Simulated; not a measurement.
# Ca2Al2F8O4, PBE: a self-consistent calculation at fixed positions

Program: an electronic-structure code (development build), plane waves with its own PAW datasets. The cell is disordered. It was generated, and needn't be a real material.

## Input

Lengths are in Å, energies in eV and positions fractional. Keys for the starting density, mixing and convergence are left out.

```yaml
crystal:
  lattice:
    - [5.906993, -0.89063, 0.2174]
    - [-0.44625, 5.425043, -0.466966]
    - [0.569372, -0.494705, 6.816058]
  atoms:
    - { symbol: Ca, position: [0.686794, 0.466724, 0.821597] }
    - { symbol: Ca, position: [0.82044, 0.932034, 0.484224] }
    - { symbol: Al, position: [0.196695, 0.394993, 0.66782] }
    - { symbol: Al, position: [0.905047, 0.050926, 0.967237] }
    - { symbol: F, position: [0.235893, 0.746696, 0.506294] }
    - { symbol: F, position: [0.373679, 0.987613, 0.340922] }
    - { symbol: F, position: [0.389288, 0.044131, 0.944518] }
    - { symbol: F, position: [0.729024, 0.513147, 0.214279] }
    - { symbol: F, position: [0.423405, 0.768534, 0.060676] }
    - { symbol: F, position: [0.148277, 0.721092, 0.229324] }
    - { symbol: F, position: [0.379263, 0.034087, 0.670888] }
    - { symbol: F, position: [0.650662, 0.170923, 0.234351] }
    - { symbol: O, position: [0.219513, 0.412088, 0.01909] }
    - { symbol: O, position: [0.063384, 0.414486, 0.354855] }
    - { symbol: O, position: [0.402614, 0.538096, 0.254671] }
    - { symbol: O, position: [0.205501, 0.141249, 0.188906] }
kpoints:
  mp_grid: { grid: [3, 4, 3], shift: [0.0, 0.0, 0.5] }
magnetization:
  spin_polarized: false
scf:
  occupations: { method: fermi_dirac }
  lower_state_search: "off"
hamiltonian:
  pseudopotentials: { kind: paw }
  xc: pbe
basis:
  ecutwfc: 420
```

## Result

- Free energy: -13412.0358 eV per cell, -838.2522 eV per atom (its zero depends on the PAW datasets)
- Energy extrapolated to zero smearing: -13411.8450 eV per cell
- Valence electrons: 106
- k-points at the start of the run: 19
- Spin: not polarised

Electrons near each atom are the smooth valence density's integral over a sphere (radii in Å: Ca 1.40, Al 1.40, F 0.96, O 0.95). The spheres may overlap, only waves up to 11 Å⁻¹ are summed, and the values aren't ionic charges.

| Atom | Electrons |
|---|---|
| Ca 1 | 8.30 |
| Ca 2 | 8.23 |
| Al 3 | 1.64 |
| Al 4 | 1.61 |
| F 5 | 6.60 |
| F 6 | 6.53 |
| F 7 | 6.54 |
| F 8 | 6.56 |
| F 9 | 6.54 |
| F 10 | 6.56 |
| F 11 | 6.60 |
| F 12 | 6.58 |
| O 13 | 5.30 |
| O 14 | 5.27 |
| O 15 | 5.16 |
| O 16 | 5.21 |

Long-wave Fourier components of the smooth valence density, as its integral over the cell times exp(-iG·r), in electrons:

| h k l | d, Å | Re | Im |
|---|---|---|---|
| 0 0 1 | 6.735 | 2.49 | -26.5 |
| 1 0 0 | 5.789 | -14.8 | -18.5 |
| 0 1 0 | 5.263 | 3.78 | 2.96 |
| 1 0 1 | 4.612 | -18.0 | -4.67 |
| 0 1 -1 | 4.457 | -12.1 | -12.3 |
| 1 -1 0 | 4.394 | -17.2 | -8.72 |
| 1 0 -1 | 4.197 | -3.34 | -0.08 |
| 1 -1 1 | 4.043 | 10.3 | 4.08 |
| 0 1 1 | 3.894 | -6.40 | -2.10 |
| 1 1 0 | 3.534 | -2.03 | -8.45 |
| 1 -1 -1 | 3.400 | -2.11 | -8.17 |
| 0 0 2 | 3.368 | -9.80 | 0.99 |
| 1 1 -1 | 3.175 | -6.97 | -4.60 |
| 1 1 1 | 3.085 | 1.06 | -14.4 |

This state isn't known to be the ground state.
